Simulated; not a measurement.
# WNi, PBE: a self-consistent calculation at fixed positions

Program: an electronic-structure code (development build), plane waves with its own PAW datasets. The cell is a known structure type with other elements put in, then strained and with its atoms displaced. It was generated, and needn't be a real material.

## Input

Lengths are in Å, energies in eV and positions fractional. Keys for the starting density, mixing and convergence are left out.

```yaml
crystal:
  lattice:
    - [2.928777, 0.079775, -0.018182]
    - [0.079775, 2.972083, -0.04047]
    - [-0.018182, -0.04047, 2.893397]
  atoms:
    - { symbol: W, position: [0.984483, 0.907111, 0.053841] }
    - { symbol: Ni, position: [0.533783, 0.513896, 0.58224] }
kpoints:
  mp_grid: { grid: [6, 6, 6], shift: [0.5, 0.0, 0.5] }
magnetization:
  spin_polarized: false
scf:
  occupations: { method: fermi_dirac }
  lower_state_search: "off"
hamiltonian:
  pseudopotentials: { kind: paw }
  xc: pbe
basis:
  ecutwfc: 420
```

## Result

- Free energy: -16223.4535 eV per cell, -8111.7267 eV per atom (its zero depends on the PAW datasets)
- Energy extrapolated to zero smearing: -16223.4269 eV per cell
- Valence electrons: 32
- k-points at the start of the run: 108
- Spin: not polarised

Electrons near each atom are the smooth valence density's integral over a sphere (radii in Å: W 1.40, Ni 1.38). The spheres may overlap, only waves up to 11 Å⁻¹ are summed, and the values aren't ionic charges.

| Atom | Electrons |
|---|---|
| W 1 | 12.81 |
| Ni 2 | 18.59 |

Long-wave Fourier components of the smooth valence density, as the integral over the cell of the density times exp(-iG·r), in electrons:

| h k l | d, Å | Re | Im |
|---|---|---|---|
| 0 1 0 | 2.968 | -7.46 | 5.25 |
| 1 0 0 | 2.925 | -6.06 | 3.56 |
| 0 0 1 | 2.892 | -5.00 | 4.30 |
| 1 1 0 | 2.142 | 14.0 | -0.49 |
| 0 1 -1 | 2.100 | 12.4 | 7.90 |
| 1 0 -1 | 2.069 | 14.0 | 4.95 |
| 1 0 1 | 2.045 | 11.8 | -8.04 |
| 0 1 1 | 2.044 | 12.6 | -5.06 |
| 1 -1 0 | 2.030 | 14.0 | -3.17 |
| 1 1 -1 | 1.745 | -7.47 | 0.44 |
| 1 1 1 | 1.699 | -3.58 | 7.37 |
| 1 -1 1 | 1.670 | -5.30 | 3.40 |
| 1 -1 -1 | 1.653 | -5.57 | -3.67 |
| 0 2 0 | 1.484 | 8.26 | 0.30 |

This state isn't known to be the ground state. Spin polarisation was switched off, and a magnetic state may lie much lower.
